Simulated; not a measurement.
# B2N3Hf3Co2, PBEsol: a self-consistent calculation at fixed positions

Program: an electronic-structure code (development build), plane waves with its own PAW datasets. The cell is a known structure type with other elements put in, then strained and with its atoms displaced. It was generated, and needn't be a real material.

## Input

Lengths are in Å, energies in eV and positions fractional. Keys for the starting density, mixing and convergence are left out.

```yaml
crystal:
  lattice:
    - [0.043853, 3.388136, 0.034611]
    - [3.348677, 0.043853, 0.006018]
    - [1.679226, 1.617994, -9.759479]
  atoms:
    - { symbol: B, position: [0.179777, 0.180545, 0.60073] }
    - { symbol: B, position: [0.729969, 0.799794, 0.390392] }
    - { symbol: "N", position: [0.053766, 0.070417, 0.764459] }
    - { symbol: "N", position: [0.853569, 0.796528, 0.236935] }
    - { symbol: Hf, position: [0.3594, 0.413432, 0.239845] }
    - { symbol: Hf, position: [0.62275, 0.624505, 0.738374] }
    - { symbol: "N", position: [0.491805, 0.499598, 0.031544] }
    - { symbol: Hf, position: [0.011912, 0.067654, 0.995981] }
    - { symbol: Co, position: [0.230877, 0.702163, 0.502152] }
    - { symbol: Co, position: [0.810853, 0.201845, 0.521396] }
kpoints:
  mp_grid: { grid: [5, 5, 2], shift: [0.5, 0.0, 0.5] }
magnetization:
  spin_polarized: false
scf:
  occupations: { method: fermi_dirac, width: 0.0328 }
  lower_state_search: "off"
hamiltonian:
  pseudopotentials: { kind: paw }
  xc: pbesol
basis:
  ecutwfc: 420
```

## Result

- Free energy: -58428.1300 eV per cell, -5842.8130 eV per atom (its zero depends on the PAW datasets)
- Energy extrapolated to zero smearing: -58428.1179 eV per cell
- Valence electrons: 133
- k-points at the start of the run: 25
- Spin: not polarised

Electrons near each atom are the smooth valence density's integral over a sphere (radii in Å: B 1.15, N 1.02, Hf 1.40, Co 1.39). The spheres may overlap, only waves up to 11 Å⁻¹ are summed, and the values aren't ionic charges.

| Atom | Electrons |
|---|---|
| B 1 | 4.41 |
| B 2 | 3.48 |
| N 3 | 4.98 |
| N 4 | 5.10 |
| Hf 5 | 24.35 |
| Hf 6 | 24.09 |
| N 7 | 4.88 |
| Hf 8 | 24.01 |
| Co 9 | 18.04 |
| Co 10 | 18.16 |

Long-wave Fourier components of the smooth valence density, as its integral over the cell times exp(-iG·r), in electrons:

| h k l | d, Å | Re | Im |
|---|---|---|---|
| 0 0 1 | 9.778 | -7.11 | 1.97 |
| 0 0 2 | 4.889 | 4.80 | -10.9 |
| 1 0 0 | 3.349 | 2.46 | -2.02 |
| 1 0 1 | 3.326 | -14.1 | -0.19 |
| 0 1 0 | 3.301 | -10.3 | -2.14 |
| 0 1 1 | 3.298 | -1.33 | -2.40 |
| 0 0 3 | 3.259 | -4.22 | 5.35 |
| 1 0 -1 | 3.030 | 29.8 | -4.21 |
| 0 1 -1 | 2.982 | 25.2 | -14.9 |
| 1 0 2 | 2.981 | 39.4 | 0.57 |
| 0 1 2 | 2.974 | 32.1 | -6.67 |
| 1 0 -2 | 2.586 | 33.5 | -6.04 |
| 0 1 -2 | 2.547 | 34.8 | -15.1 |
| 0 1 3 | 2.539 | 31.8 | -3.51 |

This state isn't known to be the ground state.
